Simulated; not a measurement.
# Ga2Co2, PBE: a self-consistent calculation at fixed positions

Program: an electronic-structure code (development build), plane waves with its own PAW datasets. The cell is a known structure type with other elements put in, at an estimated volume, with no exact symmetry. It was generated, and needn't be a real material.

## Input

Lengths are in Å, energies in eV and positions fractional. Keys for the starting density, mixing and convergence are left out.

```yaml
crystal:
  lattice:
    - [2.829552, -0.055849, 0.026708]
    - [-0.111698, 5.849184, 0.022066]
    - [0.026708, 0.011033, 2.926915]
  atoms:
    - { symbol: Ga, position: [0.56346, 0.259028, 0.443716] }
    - { symbol: Co, position: [0.97004, 0.012675, 0.050338], spin: 2.77, spin_axis: [0.0, 0.0, 1.0] }
    - { symbol: Ga, position: [0.56346, 0.759028, 0.443716] }
    - { symbol: Co, position: [0.97004, 0.512675, 0.050338], spin: 2.77, spin_axis: [0.86603, 0.0, -0.5] }
kpoints:
  mp_grid: { grid: [6, 3, 6], shift: [0.5, 0.5, 0.5] }
magnetization:
  noncollinear: true
  spin_orbit: false
scf:
  occupations: { method: fermi_dirac, width: 0.0831 }
hamiltonian:
  pseudopotentials: { kind: paw }
  xc: pbe
basis:
  ecutwfc: 420
```

## Result

The moments were held by a constraint that the input above leaves out: spin_locking {"lock_directions": true}.

- Free energy: -17818.1497 eV per cell, -4454.5374 eV per atom (its zero depends on the PAW datasets)
- Energy extrapolated to zero smearing: -17818.1260 eV per cell
- Valence electrons: 60
- k-points at the start of the run: 54
- Spin: spinor wavefunctions, with every site's spin moment under 0.01 μB

Electrons near each atom are the smooth valence density's integral over a sphere (radii in Å: Ga 1.40, Co 1.39). The spheres may overlap, only waves up to 11 Å⁻¹ are summed, and the values aren't ionic charges.

| Atom | Electrons |
|---|---|
| Ga 1 | 12.64 |
| Co 2 | 17.08 |
| Ga 3 | 12.64 |
| Co 4 | 17.08 |

Long-wave Fourier components of the smooth valence density, as its integral over the cell times exp(-iG·r), in electrons:

| h k l | d, Å | Re | Im |
|---|---|---|---|
| 0 0 1 | 2.926 | 6.93 | -14.1 |
| 0 2 0 | 2.923 | 6.88 | -1.94 |
| 1 0 0 | 2.828 | 7.88 | 11.5 |
| 0 2 1 | 2.076 | 31.4 | -5.65 |
| 1 -2 0 | 2.073 | 32.1 | 2.71 |
| 0 2 -1 | 2.060 | 32.0 | -3.30 |
| 1 0 1 | 2.053 | 33.5 | -3.14 |
| 1 0 -1 | 2.015 | 26.9 | -0.19 |
| 1 2 0 | 1.994 | 31.0 | -6.20 |
| 1 -2 1 | 1.698 | 4.36 | -0.32 |
| 1 -2 -1 | 1.685 | 3.18 | 17.2 |
| 1 2 1 | 1.662 | 3.69 | -2.66 |
| 1 2 -1 | 1.634 | 7.24 | 14.2 |
| 0 0 2 | 1.463 | 19.0 | -1.32 |
